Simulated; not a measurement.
# Pr2O6Al2, PBE: a self-consistent calculation at fixed positions

Program: an electronic-structure code (development build), plane waves with its own PAW datasets. The cell is strained, with displaced atoms. It was generated, and needn't be a real material.

## Input

Lengths are in Å, energies in eV and positions fractional. Keys for the starting density, mixing and convergence are left out.

```yaml
crystal:
  lattice:
    - [2.737462, 1.540359, 4.348766]
    - [-2.689471, 1.438143, 4.355547]
    - [-0.064526, -3.070621, 4.384875]
  atoms:
    - { symbol: Pr, position: [0.241314, 0.266319, 0.224399] }
    - { symbol: Pr, position: [0.721397, 0.770296, 0.732452] }
    - { symbol: O, position: [0.789665, 0.705427, 0.240033] }
    - { symbol: O, position: [0.257456, 0.792072, 0.711055] }
    - { symbol: O, position: [0.677855, 0.239193, 0.817264] }
    - { symbol: O, position: [0.206191, 0.30476, 0.745722] }
    - { symbol: O, position: [0.739493, 0.211672, 0.291684] }
    - { symbol: O, position: [0.288083, 0.769124, 0.198597] }
    - { symbol: Al, position: [0.002179, 0.014943, 0.992933] }
    - { symbol: Al, position: [0.48115, 0.520276, 0.517515] }
kpoints:
  mp_grid: { grid: [4, 4, 4], shift: [0.0, 0.5, 0.5] }
magnetization:
  spin_polarized: false
scf:
  occupations: { method: fermi_dirac }
  lower_state_search: "off"
hamiltonian:
  pseudopotentials: { kind: paw }
  xc: pbe
basis:
  ecutwfc: 420
```

## Result

- Free energy: -18364.1007 eV per cell, -1836.4101 eV per atom (its zero depends on the PAW datasets)
- Energy extrapolated to zero smearing: -18363.6283 eV per cell
- Valence electrons: 68
- k-points at the start of the run: 32
- Spin: not polarised

Electrons near each atom are the smooth valence density's integral over a sphere (radii in Å: Pr 1.40, O 0.95, Al 1.40). The spheres may overlap, only waves up to 11 Å⁻¹ are summed, and the values aren't ionic charges.

| Atom | Electrons |
|---|---|
| Pr 1 | 10.46 |
| Pr 2 | 10.45 |
| O 3 | 5.79 |
| O 4 | 5.82 |
| O 5 | 5.81 |
| O 6 | 5.83 |
| O 7 | 5.76 |
| O 8 | 5.79 |
| Al 9 | 3.85 |
| Al 10 | 4.08 |

Long-wave Fourier components of the smooth valence density, as the integral over the cell of the density times exp(-iG·r), in electrons:

| h k l | d, Å | Re | Im |
|---|---|---|---|
| 1 0 0 | 4.445 | -2.51 | -0.65 |
| 1 1 1 | 4.363 | -0.43 | 0.06 |
| 0 0 1 | 4.323 | 1.83 | 0.04 |
| 0 1 0 | 4.320 | 0.59 | 0.07 |
| 0 1 1 | 3.856 | -3.75 | -1.04 |
| 1 0 1 | 3.764 | -2.64 | -3.69 |
| 1 1 0 | 3.715 | -4.04 | 0.77 |
| 1 -1 0 | 2.712 | 0.58 | 1.38 |
| 1 0 -1 | 2.695 | 0.17 | 1.00 |
| 2 1 1 | 2.682 | 2.14 | 0.96 |
| 1 1 2 | 2.676 | 1.74 | 3.36 |
| 1 2 1 | 2.657 | 2.37 | 0.35 |
| 0 1 -1 | 2.608 | 1.20 | -1.86 |
| 1 -1 -1 | 2.337 | 1.04 | -0.75 |

This state isn't known to be the ground state. Spin polarisation was switched off, and a magnetic state may lie much lower.
